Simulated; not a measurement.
# K4P4Mn4, PBE: a self-consistent calculation at fixed positions

Program: an electronic-structure code (development build), plane waves with its own PAW datasets. The cell is disordered. It was generated, and needn't be a real material.

## Input

Lengths are in Å, energies in eV and positions fractional. Keys for the starting density, mixing and convergence are left out.

```yaml
crystal:
  lattice:
    - [7.302571, 0.542264, 1.629107]
    - [-0.407416, 5.478665, -1.026406]
    - [0.063981, -0.316289, 7.315235]
  atoms:
    - { symbol: K, position: [0.048576, 0.501019, 0.49755] }
    - { symbol: K, position: [0.220596, 0.927801, 0.223913] }
    - { symbol: K, position: [0.814325, 0.622528, 0.11999] }
    - { symbol: K, position: [0.874682, 0.04099, 0.823144] }
    - { symbol: P, position: [0.641749, 0.613448, 0.797775] }
    - { symbol: P, position: [0.16715, 0.642459, 0.857231] }
    - { symbol: P, position: [0.237957, 0.141612, 0.621216] }
    - { symbol: P, position: [0.163768, 0.310448, 0.003247] }
    - { symbol: Mn, position: [0.779138, 0.17017, 0.294452] }
    - { symbol: Mn, position: [0.492912, 0.278291, 0.033631] }
    - { symbol: Mn, position: [0.466113, 0.738, 0.455685] }
    - { symbol: Mn, position: [0.566225, 0.183002, 0.644574] }
kpoints:
  mp_grid: { grid: [3, 4, 3], shift: [0.0, 0.0, 0.0] }
magnetization:
  spin_polarized: false
scf:
  occupations: { method: fermi_dirac }
  lower_state_search: "off"
hamiltonian:
  pseudopotentials: { kind: paw }
  xc: pbe
basis:
  ecutwfc: 420
```

## Result

- Free energy: -24753.6419 eV per cell, -2062.8035 eV per atom (its zero depends on the PAW datasets)
- Energy extrapolated to zero smearing: -24753.1609 eV per cell
- Valence electrons: 116
- k-points at the start of the run: 19
- Spin: not polarised

Electrons near each atom are the smooth valence density's integral over a sphere (radii in Å: K 1.40, P 1.39, Mn 1.40). The spheres may overlap, only waves up to 11 Å⁻¹ are summed, and the values aren't ionic charges.

| Atom | Electrons |
|---|---|
| K 1 | 7.94 |
| K 2 | 7.95 |
| K 3 | 8.00 |
| K 4 | 7.98 |
| P 5 | 4.13 |
| P 6 | 4.27 |
| P 7 | 4.25 |
| P 8 | 4.36 |
| Mn 9 | 13.95 |
| Mn 10 | 13.99 |
| Mn 11 | 13.86 |
| Mn 12 | 14.15 |

Long-wave Fourier components of the smooth valence density, as its integral over the cell times exp(-iG·r), in electrons:

| h k l | d, Å | Re | Im |
|---|---|---|---|
| 1 0 0 | 7.314 | -18.3 | 10.3 |
| 0 0 1 | 6.959 | -4.46 | -5.14 |
| 1 0 1 | 5.704 | 8.84 | -3.18 |
| 0 1 0 | 5.443 | 5.34 | -18.1 |
| 0 1 -1 | 4.845 | -8.53 | -9.56 |
| 1 0 -1 | 4.566 | 3.33 | 6.10 |
| 1 1 0 | 4.390 | 9.87 | 11.3 |
| 1 -1 0 | 4.344 | -15.8 | -4.49 |
| 1 -1 1 | 4.334 | 21.8 | -14.4 |
| 0 1 1 | 3.887 | 0.89 | -9.49 |
| 1 1 -1 | 3.797 | 12.9 | 20.2 |
| 2 0 0 | 3.657 | 8.69 | -1.33 |
| 1 1 1 | 3.634 | -14.0 | 4.88 |
| 2 0 1 | 3.576 | 2.29 | 21.3 |

This state isn't known to be the ground state.
